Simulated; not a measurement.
# Cl6PuCs2, r2SCAN: a self-consistent calculation at fixed positions

Program: an electronic-structure code (development build), plane waves with its own PAW datasets. The cell matches entry 2310852 of the Crystallography Open Database, at 1.044 times its volume per atom.

## Input

Lengths are in Å, energies in eV and positions fractional. Keys for the starting density, mixing and convergence are left out.

```yaml
crystal:
  lattice:
    - [7.55673, 0.0, 0.0]
    - [-3.778365, 6.544321, 0.0]
    - [0.0, 0.0, 6.12653]
  atoms:
    - { symbol: Cl, position: [0.17, 0.83, 0.25] }
    - { symbol: Cl, position: [0.17, 0.34, 0.25] }
    - { symbol: Cl, position: [0.66, 0.83, 0.25] }
    - { symbol: Cl, position: [0.83, 0.17, 0.75] }
    - { symbol: Cl, position: [0.34, 0.17, 0.75] }
    - { symbol: Cl, position: [0.83, 0.66, 0.75] }
    - { symbol: Pu, position: [0.0, 0.0, 0.0], spin: 5.0 }
    - { symbol: Cs, position: [0.6667, 0.3333, 0.25] }
    - { symbol: Cs, position: [0.3333, 0.6667, 0.75] }
kpoints:
  mp_grid: { grid: [3, 3, 3], shift: [0.0, 0.0, 0.5] }
magnetization:
  spin_polarized: true
  magnetic_field: -4.47
scf:
  occupations: { method: fermi_dirac }
hamiltonian:
  pseudopotentials: { kind: paw }
  xc: r2scan
basis:
  ecutwfc: 500
```

## Result

- Free energy: -32971.7985 eV per cell, -3663.5332 eV per atom (its zero depends on the PAW datasets)
- Energy extrapolated to zero smearing: -32971.7960 eV per cell
- Valence electrons: 76
- k-points at the start of the run: 10
- Spin: collinear
- Total spin moment of the cell: about -4.0 μB

Electrons near each atom are the smooth valence density's integral over a sphere (radii in Å: Cl 1.28, Pu 1.40, Cs 1.40). The spheres may overlap, only waves up to 11 Å⁻¹ are summed, and the values aren't ionic charges. The spin moments are the program's own, from other spheres that don't overlap.

| Atom | Electrons | Spin moment, μB |
|---|---|---|
| Cl 1 | 6.20 | 0.04 |
| Cl 2 | 6.20 | 0.04 |
| Cl 3 | 6.20 | 0.04 |
| Cl 4 | 6.20 | 0.04 |
| Cl 5 | 6.20 | 0.04 |
| Cl 6 | 6.20 | 0.04 |
| Pu 7 | 12.96 | -3.98 |
| Cs 8 | 6.67 | 0.00 |
| Cs 9 | 6.67 | 0.00 |

Long-wave Fourier components of the smooth valence density, as the integral over the cell of the density times exp(-iG·r), in electrons:

| h k l | d, Å | Re | Im |
|---|---|---|---|
| 1 0 0 | 6.544 | 11.4 | 0.00 |
| 0 1 0 | 6.544 | 11.4 | 0.00 |
| 1 -1 0 | 6.544 | 11.4 | 0.00 |
| 0 0 1 | 6.127 | 12.7 | 0.00 |
| 1 0 1 | 4.473 | 10.2 | 0.00 |
| 1 0 -1 | 4.473 | 11.0 | 0.00 |
| 0 1 1 | 4.473 | 11.0 | 0.00 |
| 0 1 -1 | 4.473 | 10.2 | 0.00 |
| 1 -1 1 | 4.473 | 11.0 | 0.00 |
| 1 -1 -1 | 4.473 | 10.2 | 0.00 |
| 1 1 0 | 3.778 | 8.80 | 0.00 |
| 1 -2 0 | 3.778 | 8.80 | 0.00 |
| 2 -1 0 | 3.778 | 8.80 | 0.00 |
| 2 0 0 | 3.272 | -7.26 | 0.00 |

This state isn't known to be the ground state. An open f shell has many self-consistent states, and a run often ends in a higher one.
